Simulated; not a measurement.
# Au4Sr2O8, r2SCAN: a self-consistent calculation at fixed positions

Program: an electronic-structure code (development build), plane waves with its own PAW datasets. The cell is strained, with displaced atoms. It was generated, and needn't be a real material.

## Input

Lengths are in Å, energies in eV and positions fractional. Keys for the starting density, mixing and convergence are left out.

```yaml
crystal:
  lattice:
    - [-0.048477, 6.285773, 0.015875]
    - [6.36365, -0.048477, -0.062982]
    - [3.209392, 3.10559, -5.167222]
  atoms:
    - { symbol: Au, position: [0.496629, 0.517986, 0.951091] }
    - { symbol: Au, position: [0.990795, 0.513808, 0.551915] }
    - { symbol: Au, position: [0.980932, 0.489112, 0.033036] }
    - { symbol: Au, position: [0.041942, 0.014637, 0.48944] }
    - { symbol: Sr, position: [0.364048, 0.155968, 0.744045] }
    - { symbol: Sr, position: [0.64272, 0.888708, 0.212655] }
    - { symbol: O, position: [0.339952, 0.43261, 0.382034] }
    - { symbol: O, position: [0.973169, 0.294143, 0.887097] }
    - { symbol: O, position: [0.840395, 0.192176, 0.302809] }
    - { symbol: O, position: [0.683353, 0.843104, 0.863336] }
    - { symbol: O, position: [0.639601, 0.530329, 0.609007] }
    - { symbol: O, position: [0.04297, 0.673918, 0.160456] }
    - { symbol: O, position: [0.129923, 0.789997, 0.69914] }
    - { symbol: O, position: [0.314751, 0.198243, 0.144765] }
kpoints:
  mp_grid: { grid: [4, 4, 4], shift: [0.5, 0.5, 0.5] }
magnetization:
  spin_polarized: false
scf:
  occupations: { method: methfessel_paxton, width: 0.0299 }
  lower_state_search: "off"
hamiltonian:
  pseudopotentials: { kind: paw }
  xc: r2scan
basis:
  ecutwfc: 500
```

## Result

- Free energy: -64302.0138 eV per cell, -4593.0010 eV per atom (its zero depends on the PAW datasets)
- Energy extrapolated to zero smearing: -64302.0138 eV per cell
- Valence electrons: 144
- k-points at the start of the run: 32
- Spin: not polarised

Electrons near each atom are the smooth valence density's integral over a sphere (radii in Å: Au 1.40, Sr 1.40, O 0.95). The spheres may overlap, only waves up to 11 Å⁻¹ are summed, and the values aren't ionic charges.

| Atom | Electrons |
|---|---|
| Au 1 | 18.30 |
| Au 2 | 17.93 |
| Au 3 | 19.15 |
| Au 4 | 18.48 |
| Sr 5 | 8.06 |
| Sr 6 | 8.01 |
| O 7 | 5.54 |
| O 8 | 5.76 |
| O 9 | 5.88 |
| O 10 | 5.62 |
| O 11 | 5.63 |
| O 12 | 5.67 |
| O 13 | 5.90 |
| O 14 | 5.90 |

Long-wave Fourier components of the smooth valence density, as the integral over the cell of the density times exp(-iG·r), in electrons:

| h k l | d, Å | Re | Im |
|---|---|---|---|
| 0 1 1 | 5.460 | -25.7 | -6.10 |
| 1 0 0 | 5.375 | 28.4 | -1.83 |
| 0 1 0 | 5.363 | -28.4 | -2.79 |
| 1 0 1 | 5.352 | -20.3 | 1.62 |
| 0 0 1 | 5.143 | 3.36 | 4.29 |
| 1 -1 0 | 4.506 | 5.22 | -2.04 |
| 1 1 1 | 4.438 | -4.28 | 2.71 |
| 1 -1 -1 | 3.419 | -14.4 | 5.66 |
| 1 1 2 | 3.377 | 8.82 | 10.2 |
| 1 -1 1 | 3.360 | 5.24 | 11.9 |
| 1 1 0 | 3.342 | -9.93 | -2.82 |
| 0 2 1 | 3.181 | -11.7 | 7.14 |
| 2 0 1 | 3.143 | 11.2 | 13.7 |
| 0 1 2 | 3.044 | -18.6 | 6.23 |

This state isn't known to be the ground state.
